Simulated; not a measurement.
# C4O5H4S4Pr2, PBE: a self-consistent calculation at fixed positions

Program: an electronic-structure code (development build), plane waves with its own PAW datasets. The cell is a stack of two films. It was generated, and needn't be a real material.

## Input

Lengths are in Å, energies in eV and positions fractional. Keys for the starting density, mixing and convergence are left out.

```yaml
crystal:
  lattice:
    - [5.523812, -0.007111, 0.024598]
    - [2.342328, 4.976674, -0.003748]
    - [0.043948, -0.028172, 9.879099]
  atoms:
    - { symbol: C, position: [0.373871, 0.93069, 0.412317] }
    - { symbol: O, position: [0.769224, 0.314179, 0.088245] }
    - { symbol: C, position: [0.913614, 0.430982, 0.136859] }
    - { symbol: O, position: [0.199048, 0.714906, 0.152243] }
    - { symbol: O, position: [0.532044, 0.036202, 0.224838] }
    - { symbol: C, position: [0.552477, 0.063022, 0.348672] }
    - { symbol: O, position: [0.667424, 0.205794, 0.394176] }
    - { symbol: O, position: [0.913493, 0.450854, 0.266541] }
    - { symbol: C, position: [0.037938, 0.585878, 0.064639] }
    - { symbol: H, position: [0.629397, 0.143618, 0.152125] }
    - { symbol: H, position: [0.807573, 0.349291, 0.319399] }
    - { symbol: H, position: [0.267001, 0.809441, 0.362176] }
    - { symbol: H, position: [0.250777, 0.797734, 0.053098] }
    - { symbol: S, position: [0.803093, 0.915611, 0.886887] }
    - { symbol: S, position: [0.818554, 0.417554, 0.877376] }
    - { symbol: S, position: [0.285098, 0.900991, 0.876436] }
    - { symbol: S, position: [0.643426, 0.733969, 0.635063] }
    - { symbol: Pr, position: [0.950885, 0.083391, 0.56893] }
    - { symbol: Pr, position: [0.298812, 0.400909, 0.688086] }
kpoints:
  mp_grid: { grid: [4, 4, 2], shift: [0.0, 0.0, 0.5] }
magnetization:
  spin_polarized: false
scf:
  occupations: { method: fermi_dirac }
  lower_state_search: "off"
hamiltonian:
  pseudopotentials: { kind: paw }
  xc: pbe
basis:
  ecutwfc: 420
```

## Result

- Free energy: -21371.5149 eV per cell, -1124.8166 eV per atom (its zero depends on the PAW datasets)
- Energy extrapolated to zero smearing: -21370.9802 eV per cell
- Valence electrons: 100
- k-points at the start of the run: 16
- Spin: not polarised

Electrons near each atom are the smooth valence density's integral over a sphere (radii in Å: C 1.06, O 0.95, H 0.66, S 1.32, Pr 1.40). The spheres may overlap, only waves up to 11 Å⁻¹ are summed, and the values aren't ionic charges.

| Atom | Electrons |
|---|---|
| C 1 | 3.82 |
| O 2 | 5.86 |
| C 3 | 5.35 |
| O 4 | 5.60 |
| O 5 | 6.02 |
| C 6 | 5.48 |
| O 7 | 6.00 |
| O 8 | 6.02 |
| C 9 | 3.79 |
| H 10 | 0.64 |
| H 11 | 0.81 |
| H 12 | 0.75 |
| H 13 | 0.71 |
| S 14 | 4.98 |
| S 15 | 5.03 |
| S 16 | 5.10 |
| S 17 | 5.10 |
| Pr 18 | 10.49 |
| Pr 19 | 10.36 |

Long-wave Fourier components of the smooth valence density, as its integral over the cell times exp(-iG·r), in electrons:

| h k l | d, Å | Re | Im |
|---|---|---|---|
| 0 0 1 | 9.879 | -1.59 | -3.62 |
| 1 0 0 | 5.001 | 4.69 | 9.24 |
| 0 1 0 | 4.980 | 2.78 | -9.58 |
| 0 0 2 | 4.939 | -6.86 | -9.17 |
| 1 1 0 | 4.652 | 3.12 | -0.56 |
| 1 0 1 | 4.481 | 14.1 | 2.25 |
| 0 1 -1 | 4.457 | -8.02 | 9.08 |
| 1 0 -1 | 4.443 | -0.66 | -1.11 |
| 0 1 1 | 4.436 | -14.5 | 6.63 |
| 1 1 1 | 4.216 | -2.62 | 0.48 |
| 1 1 -1 | 4.202 | 0.31 | -4.82 |
| 1 0 2 | 3.533 | 1.63 | -4.27 |
| 0 1 -2 | 3.517 | 7.17 | -10.5 |
| 0 1 2 | 3.497 | 7.85 | 12.2 |

This state isn't known to be the ground state.
